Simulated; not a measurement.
# Ti2Ho2O2, PBE: a self-consistent calculation at fixed positions

Program: an electronic-structure code (development build), plane waves with its own PAW datasets. The cell is a known structure type with other elements put in, at an estimated volume. It was generated, and needn't be a real material.

## Input

Lengths are in Å, energies in eV and positions fractional. Keys for the starting density, mixing and convergence are left out.

```yaml
crystal:
  lattice:
    - [3.497378, 0.0, 0.0]
    - [0.0, 3.497378, 0.0]
    - [0.0, 0.0, 7.678208]
  atoms:
    - { symbol: Ti, position: [0.0, 0.5, 0.67] }
    - { symbol: Ti, position: [0.5, 0.0, 0.33] }
    - { symbol: Ho, position: [0.0, 0.5, 0.133] }
    - { symbol: Ho, position: [0.5, 0.0, 0.867] }
    - { symbol: O, position: [0.0, 0.0, 0.0] }
    - { symbol: O, position: [0.5, 0.5, 0.0] }
kpoints:
  mp_grid: { grid: [5, 5, 3], shift: [0.0, 0.0, 0.5] }
magnetization:
  spin_polarized: false
scf:
  occupations: { method: fermi_dirac, width: 0.024 }
  lower_state_search: "off"
hamiltonian:
  pseudopotentials: { kind: paw }
  xc: pbe
basis:
  ecutwfc: 420
```

## Result

- Free energy: -28766.4458 eV per cell, -4794.4076 eV per atom (its zero depends on the PAW datasets)
- Energy extrapolated to zero smearing: -28766.4183 eV per cell
- Valence electrons: 78
- k-points at the start of the run: 12
- Spin: not polarised

Electrons near each atom are the smooth valence density's integral over a sphere (radii in Å: Ti 1.40, Ho 1.40, O 0.95). The spheres may overlap, only waves up to 11 Å⁻¹ are summed, and the values aren't ionic charges.

| Atom | Electrons |
|---|---|
| Ti 1 | 10.64 |
| Ti 2 | 10.64 |
| Ho 3 | 20.04 |
| Ho 4 | 20.04 |
| O 5 | 5.95 |
| O 6 | 5.95 |

Long-wave Fourier components of the smooth valence density, as its integral over the cell times exp(-iG·r), in electrons:

| h k l | d, Å | Re | Im |
|---|---|---|---|
| 0 0 1 | 7.678 | 26.8 | 0.00 |
| 0 0 2 | 3.839 | -2.36 | 0.00 |
| 0 1 1 | 3.183 | 0.00 | 7.87 |
| 0 1 -1 | 3.183 | 0.00 | -7.87 |
| 1 0 1 | 3.183 | 0.00 | -7.87 |
| 1 0 -1 | 3.183 | 0.00 | 7.87 |
| 0 1 2 | 2.585 | 0.00 | 35.0 |
| 0 1 -2 | 2.585 | 0.00 | -35.0 |
| 1 0 2 | 2.585 | 0.00 | -35.0 |
| 1 0 -2 | 2.585 | 0.00 | 35.0 |
| 0 0 3 | 2.559 | 1.36 | 0.00 |
| 1 1 0 | 2.473 | -27.8 | 0.00 |
| 1 -1 0 | 2.473 | -27.8 | 0.00 |
| 1 1 1 | 2.354 | -1.96 | 0.00 |

This state isn't known to be the ground state.
